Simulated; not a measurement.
# Bi3Cl3Pd3Lu, r2SCAN: a self-consistent calculation at fixed positions

Program: an electronic-structure code (development build), plane waves with its own PAW datasets. The cell is a stack of two films. It was generated, and needn't be a real material.

## Input

Lengths are in Å, energies in eV and positions fractional. Keys for the starting density, mixing and convergence are left out.

```yaml
crystal:
  lattice:
    - [3.934195, -0.028239, 0.030941]
    - [-0.028239, 3.965291, -0.022199]
    - [0.126033, -0.090423, 16.369744]
  atoms:
    - { symbol: Bi, position: [0.212003, 0.369578, 0.175647] }
    - { symbol: Bi, position: [0.207084, 0.379822, 0.411918] }
    - { symbol: Bi, position: [0.221846, 0.36672, 0.651325] }
    - { symbol: Cl, position: [0.74918, 0.878766, 0.064327] }
    - { symbol: Cl, position: [0.705248, 0.880338, 0.290876] }
    - { symbol: Cl, position: [0.731391, 0.858496, 0.526976] }
    - { symbol: Pd, position: [0.868981, 0.451252, 0.776134] }
    - { symbol: Pd, position: [0.874554, 0.949285, 0.907487] }
    - { symbol: Pd, position: [0.39558, 0.954358, 0.766789] }
    - { symbol: Lu, position: [0.422611, 0.450624, 0.899015] }
kpoints:
  mp_grid: { grid: [5, 5, 2], shift: [0.0, 0.5, 0.0] }
magnetization:
  spin_polarized: false
scf:
  occupations: { method: fermi_dirac, width: 0.0786 }
  lower_state_search: "off"
hamiltonian:
  pseudopotentials: { kind: paw }
  xc: r2scan
basis:
  ecutwfc: 500
```

## Result

- Free energy: -76187.4943 eV per cell, -7618.7494 eV per atom (its zero depends on the PAW datasets)
- Energy extrapolated to zero smearing: -76187.4193 eV per cell
- Valence electrons: 145
- k-points at the start of the run: 26
- Spin: not polarised

Electrons near each atom are the smooth valence density's integral over a sphere (radii in Å: Bi 1.40, Cl 1.28, Pd 1.40, Lu 1.40). The spheres may overlap, only waves up to 11 Å⁻¹ are summed, and the values aren't ionic charges.

| Atom | Electrons |
|---|---|
| Bi 1 | 12.53 |
| Bi 2 | 12.49 |
| Bi 3 | 12.81 |
| Cl 4 | 6.14 |
| Cl 5 | 6.11 |
| Cl 6 | 6.13 |
| Pd 7 | 17.51 |
| Pd 8 | 17.38 |
| Pd 9 | 17.36 |
| Lu 10 | 22.95 |

Long-wave Fourier components of the smooth valence density, as its integral over the cell times exp(-iG·r), in electrons:

| h k l | d, Å | Re | Im |
|---|---|---|---|
| 0 0 1 | 16.367 | 22.8 | 42.4 |
| 0 0 2 | 8.184 | -20.4 | 31.7 |
| 0 0 3 | 5.456 | -20.4 | 2.41 |
| 0 0 4 | 4.092 | -13.1 | 19.1 |
| 0 1 0 | 3.965 | -16.1 | -13.2 |
| 1 0 0 | 3.933 | -4.19 | -12.5 |
| 0 1 -1 | 3.863 | 0.31 | 7.22 |
| 0 1 1 | 3.844 | 2.65 | 0.47 |
| 1 0 1 | 3.838 | -8.38 | 2.22 |
| 1 0 -1 | 3.811 | -4.87 | 16.7 |
| 0 1 -2 | 3.584 | 6.26 | 9.87 |
| 1 0 2 | 3.567 | -6.71 | -0.52 |
| 0 1 2 | 3.553 | 1.71 | 2.46 |
| 1 0 -2 | 3.524 | 7.21 | 15.6 |

This state isn't known to be the ground state.
